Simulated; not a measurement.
# Sn4Cl4Sm4, a composed functional: a self-consistent calculation at fixed positions

Program: an electronic-structure code (development build), plane waves with its own PAW datasets. The cell is a known structure type with other elements put in, at an estimated volume. It was generated, and needn't be a real material.

## Input

Lengths are in Å, energies in eV and positions fractional. Keys for the starting density, mixing and convergence are left out.

```yaml
crystal:
  lattice:
    - [7.778935, 0.0, 0.0]
    - [0.0, 4.923296, 0.0]
    - [0.0, 0.0, 8.437357]
  atoms:
    - { symbol: Sn, position: [0.301, 0.25, 0.41] }
    - { symbol: Sn, position: [0.199, 0.75, 0.91] }
    - { symbol: Sn, position: [0.801, 0.25, 0.09] }
    - { symbol: Sn, position: [0.699, 0.75, 0.59] }
    - { symbol: Cl, position: [0.199, 0.25, 0.09] }
    - { symbol: Cl, position: [0.301, 0.75, 0.59] }
    - { symbol: Cl, position: [0.699, 0.25, 0.41] }
    - { symbol: Cl, position: [0.801, 0.75, 0.91] }
    - { symbol: Sm, position: [0.0, 0.25, 0.7] }
    - { symbol: Sm, position: [0.5, 0.75, 0.2] }
    - { symbol: Sm, position: [0.5, 0.25, 0.8] }
    - { symbol: Sm, position: [0.0, 0.75, 0.3] }
kpoints:
  mp_grid: { grid: [3, 4, 2], shift: [0.5, 0.5, 0.5] }
magnetization:
  spin_polarized: false
scf:
  occupations: { method: fermi_dirac }
  lower_state_search: "off"
hamiltonian:
  pseudopotentials: { kind: paw }
  xc: { exchange: { rpw86: 0.47, b88: 0.53 }, correlation: pbe }
basis:
  ecutwfc: 420
```

## Result

- Free energy: -61727.2352 eV per cell, -5143.9363 eV per atom (its zero depends on the PAW datasets)
- Energy extrapolated to zero smearing: -61725.7457 eV per cell
- Valence electrons: 148
- k-points at the start of the run: 4
- Spin: not polarised

Electrons near each atom are the smooth valence density's integral over a sphere (radii in Å: Sn 1.40, Cl 1.28, Sm 1.40). The spheres may overlap, only waves up to 11 Å⁻¹ are summed, and the values aren't ionic charges.

| Atom | Electrons |
|---|---|
| Sn 1 | 12.24 |
| Sn 2 | 12.24 |
| Sn 3 | 12.24 |
| Sn 4 | 12.24 |
| Cl 5 | 6.20 |
| Cl 6 | 6.20 |
| Cl 7 | 6.20 |
| Cl 8 | 6.20 |
| Sm 9 | 13.65 |
| Sm 10 | 13.65 |
| Sm 11 | 13.65 |
| Sm 12 | 13.65 |

Long-wave Fourier components of the smooth valence density, as its integral over the cell times exp(-iG·r), in electrons:

| h k l | d, Å | Re | Im |
|---|---|---|---|
| 1 0 1 | 5.719 | 2.48 | 0.00 |
| 1 0 -1 | 5.719 | 2.48 | 0.00 |
| 0 1 1 | 4.252 | 10.0 | 0.00 |
| 0 1 -1 | 4.252 | -10.0 | 0.00 |
| 0 0 2 | 4.219 | -10.4 | 0.00 |
| 2 0 0 | 3.889 | -3.77 | 0.00 |
| 1 1 1 | 3.731 | 16.6 | 0.00 |
| 1 1 -1 | 3.731 | 16.6 | 0.00 |
| 1 -1 1 | 3.731 | -16.6 | 0.00 |
| 1 -1 -1 | 3.731 | -16.6 | 0.00 |
| 1 0 2 | 3.708 | 17.8 | 0.00 |
| 1 0 -2 | 3.708 | -17.8 | 0.00 |
| 2 0 1 | 3.532 | 6.56 | 0.00 |
| 2 0 -1 | 3.532 | -6.56 | 0.00 |

This state isn't known to be the ground state.
